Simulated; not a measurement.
# Rb2O2, a composed functional: a self-consistent calculation at fixed positions

Program: an electronic-structure code (development build), plane waves with its own PAW datasets. The cell is strained, with displaced atoms. It was generated, and needn't be a real material.

## Input

Lengths are in Å, energies in eV and positions fractional. Keys for the starting density, mixing and convergence are left out.

```yaml
crystal:
  lattice:
    - [-2.100183, 3.550715, 3.04078]
    - [4.248043, 0.009658, 0.022056]
    - [2.116449, 3.537931, -3.014241]
  atoms:
    - { symbol: Rb, position: [0.241681, 0.015702, 0.245889] }
    - { symbol: Rb, position: [0.758365, 0.01778, 0.744071] }
    - { symbol: O, position: [0.386625, 0.387516, 0.620936] }
    - { symbol: O, position: [0.60258, 0.622995, 0.382347] }
kpoints:
  mp_grid: { grid: [4, 5, 4], shift: [0.5, 0.5, 0.0] }
magnetization:
  spin_polarized: false
scf:
  occupations: { method: fermi_dirac }
  lower_state_search: "off"
hamiltonian:
  pseudopotentials: { kind: paw }
  xc: { exchange: { slater: 0.59, rpbe: 0.41 }, correlation: lyp }
basis:
  ecutwfc: 420
```

## Result

- Free energy: -7488.6995 eV per cell, -1872.1749 eV per atom (its zero depends on the PAW datasets)
- Energy extrapolated to zero smearing: -7488.6992 eV per cell
- Valence electrons: 30
- k-points at the start of the run: 40
- Spin: not polarised

Electrons near each atom are the smooth valence density's integral over a sphere (radii in Å: Rb 1.40, O 0.95). The spheres may overlap, only waves up to 11 Å⁻¹ are summed, and the values aren't ionic charges.

| Atom | Electrons |
|---|---|
| Rb 1 | 7.48 |
| Rb 2 | 7.48 |
| O 3 | 5.74 |
| O 4 | 5.74 |

Long-wave Fourier components of the smooth valence density, as its integral over the cell times exp(-iG·r), in electrons:

| h k l | d, Å | Re | Im |
|---|---|---|---|
| 1 0 0 | 4.630 | -7.81 | -0.29 |
| 0 0 1 | 4.597 | -8.00 | 0.08 |
| 0 1 1 | 3.651 | 9.96 | -0.43 |
| 1 -1 0 | 3.636 | 10.4 | 0.71 |
| 1 0 1 | 3.544 | -0.37 | -0.09 |
| 0 1 0 | 3.499 | 2.83 | -0.81 |
| 1 -1 -1 | 3.465 | 2.48 | 0.16 |
| 1 0 -1 | 3.038 | 9.24 | -0.23 |
| 1 1 1 | 2.500 | -12.1 | 0.51 |
| 1 -1 1 | 2.480 | -11.2 | -1.13 |
| 2 -1 0 | 2.478 | -12.1 | -1.25 |
| 0 1 2 | 2.477 | -11.5 | 0.55 |
| 1 1 0 | 2.350 | 1.20 | -0.04 |
| 0 1 -1 | 2.337 | 0.24 | 0.00 |

This state isn't known to be the ground state.
